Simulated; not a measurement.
# As2Rh2La2, RPBE: a self-consistent calculation at fixed positions

Program: an electronic-structure code (development build), plane waves with its own PAW datasets. The cell is disordered. It was generated, and needn't be a real material.

## Input

Lengths are in Å, energies in eV and positions fractional. Keys for the starting density, mixing and convergence are left out.

```yaml
crystal:
  lattice:
    - [4.464083, -0.230147, -0.105142]
    - [0.592975, 5.91395, -0.099179]
    - [-0.751392, 1.257232, 5.034238]
  atoms:
    - { symbol: As, position: [0.174394, 0.042184, 0.60496] }
    - { symbol: As, position: [0.19543, 0.755628, 0.271131] }
    - { symbol: Rh, position: [0.15094, 0.368073, 0.815808] }
    - { symbol: Rh, position: [0.589585, 0.337726, 0.562524] }
    - { symbol: La, position: [0.715165, 0.758136, 0.758522] }
    - { symbol: La, position: [0.729762, 0.13046, 0.140835] }
kpoints:
  mp_grid: { grid: [4, 3, 4], shift: [0.0, 0.0, 0.0] }
magnetization:
  spin_polarized: false
scf:
  occupations: { method: tetrahedron }
  lower_state_search: "off"
hamiltonian:
  pseudopotentials: { kind: paw }
  xc: rpbe
basis:
  ecutwfc: 420
```

## Result

- Free energy: -35065.9046 eV per cell, -5844.3174 eV per atom (its zero depends on the PAW datasets)
- Valence electrons: 86
- k-points at the start of the run: 26
- Spin: not polarised

Electrons near each atom are the smooth valence density's integral over a sphere (radii in Å: As 1.40, Rh 1.40, La 1.40). The spheres may overlap, only waves up to 11 Å⁻¹ are summed, and the values aren't ionic charges.

| Atom | Electrons |
|---|---|
| As 1 | 14.38 |
| As 2 | 13.98 |
| Rh 3 | 16.35 |
| Rh 4 | 16.28 |
| La 5 | 8.41 |
| La 6 | 8.43 |

Long-wave Fourier components of the smooth valence density, as its integral over the cell times exp(-iG·r), in electrons:

| h k l | d, Å | Re | Im |
|---|---|---|---|
| 0 1 0 | 5.791 | 1.33 | -11.8 |
| 0 0 1 | 5.032 | -14.2 | 15.4 |
| 1 0 0 | 4.382 | 3.95 | -13.3 |
| 0 1 1 | 4.297 | 13.7 | -2.51 |
| 1 0 -1 | 3.674 | 6.42 | 1.46 |
| 1 1 0 | 3.655 | 10.1 | 2.57 |
| 0 1 -1 | 3.441 | -20.4 | 10.6 |
| 1 -1 0 | 3.353 | 0.20 | -8.13 |
| 1 -1 -1 | 3.231 | -1.28 | 0.14 |
| 1 0 1 | 3.029 | 7.59 | 3.37 |
| 1 1 -1 | 2.988 | -23.8 | 25.5 |
| 1 1 1 | 2.928 | -5.51 | -14.3 |
| 0 2 0 | 2.896 | -10.9 | 12.0 |
| 0 2 1 | 2.790 | -14.0 | 5.98 |

This state isn't known to be the ground state.
